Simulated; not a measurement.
# Ni2S2Pt, r2SCAN +U: a self-consistent calculation at fixed positions

Program: an electronic-structure code (development build), plane waves with its own PAW datasets. The cell is a known structure type with other elements put in, then strained and with its atoms displaced. It was generated, and needn't be a real material.

## Input

Lengths are in Å, energies in eV and positions fractional. Keys for the starting density, mixing and convergence are left out.

```yaml
crystal:
  lattice:
    - [0.069154, 3.609049, 0.035441]
    - [3.601811, 0.069154, -0.031824]
    - [1.889068, 1.779426, -5.985847]
  atoms:
    - { symbol: Ni, position: [0.774037, 0.250084, 0.492416], spin: 2.0 }
    - { symbol: Ni, position: [0.255267, 0.744192, 0.502752], spin: 2.0 }
    - { symbol: S, position: [0.349594, 0.369994, 0.279717], spin: 0.0 }
    - { symbol: S, position: [0.626251, 0.640121, 0.72284], spin: 0.0 }
    - { symbol: Pt, position: [0.014571, 0.989605, 0.996006], spin: 0.0 }
kpoints:
  mp_grid: { grid: [5, 5, 3], shift: [0.5, 0.5, 0.0] }
magnetization:
  spin_polarized: true
scf:
  occupations: { method: fermi_dirac }
hamiltonian:
  pseudopotentials: { kind: paw }
  xc: r2scan
  hubbard:
    projectors: all-electron-ortho-atomic
    sites: [{ species: Ni, l: d, u_eff: 5.58 }]
basis:
  ecutwfc: 500
```

## Result

- Free energy: -26033.3131 eV per cell, -5206.6626 eV per atom (its zero depends on the PAW datasets)
- Energy extrapolated to zero smearing: -26033.2452 eV per cell
- Valence electrons: 66
- k-points at the start of the run: 38
- Spin: collinear
- Total spin moment of the cell: about 1.7 μB

Electrons near each atom are the smooth valence density's integral over a sphere (radii in Å: Ni 1.38, S 1.32, Pt 1.40). The spheres may overlap, only waves up to 11 Å⁻¹ are summed, and the values aren't ionic charges. The spin moments are the program's own, from other spheres that don't overlap.

| Atom | Electrons | Spin moment, μB |
|---|---|---|
| Ni 1 | 18.14 | 0.94 |
| Ni 2 | 18.15 | 0.93 |
| S 3 | 5.59 | 0.00 |
| S 4 | 5.53 | -0.01 |
| Pt 5 | 16.52 | -0.26 |

Long-wave Fourier components of the smooth valence density, as its integral over the cell times exp(-iG·r), in electrons:

| h k l | d, Å | Re | Im |
|---|---|---|---|
| 0 0 1 | 5.986 | -19.2 | -0.10 |
| 1 0 0 | 3.473 | 9.75 | -1.59 |
| 0 1 1 | 3.465 | 7.83 | 1.26 |
| 1 0 1 | 3.434 | 7.32 | -1.01 |
| 0 1 0 | 3.430 | 7.40 | 0.93 |
| 0 0 2 | 2.993 | 33.2 | 1.46 |
| 1 0 -1 | 2.703 | 11.1 | -0.63 |
| 0 1 2 | 2.697 | 14.6 | 1.02 |
| 1 0 2 | 2.649 | 13.0 | -0.22 |
| 0 1 -1 | 2.649 | 14.4 | 0.30 |
| 1 1 1 | 2.598 | -11.9 | 1.61 |
| 1 -1 0 | 2.500 | -12.1 | 1.68 |
| 1 1 0 | 2.385 | 31.8 | -2.02 |
| 1 1 2 | 2.382 | 31.7 | -0.88 |

This state isn't known to be the ground state.
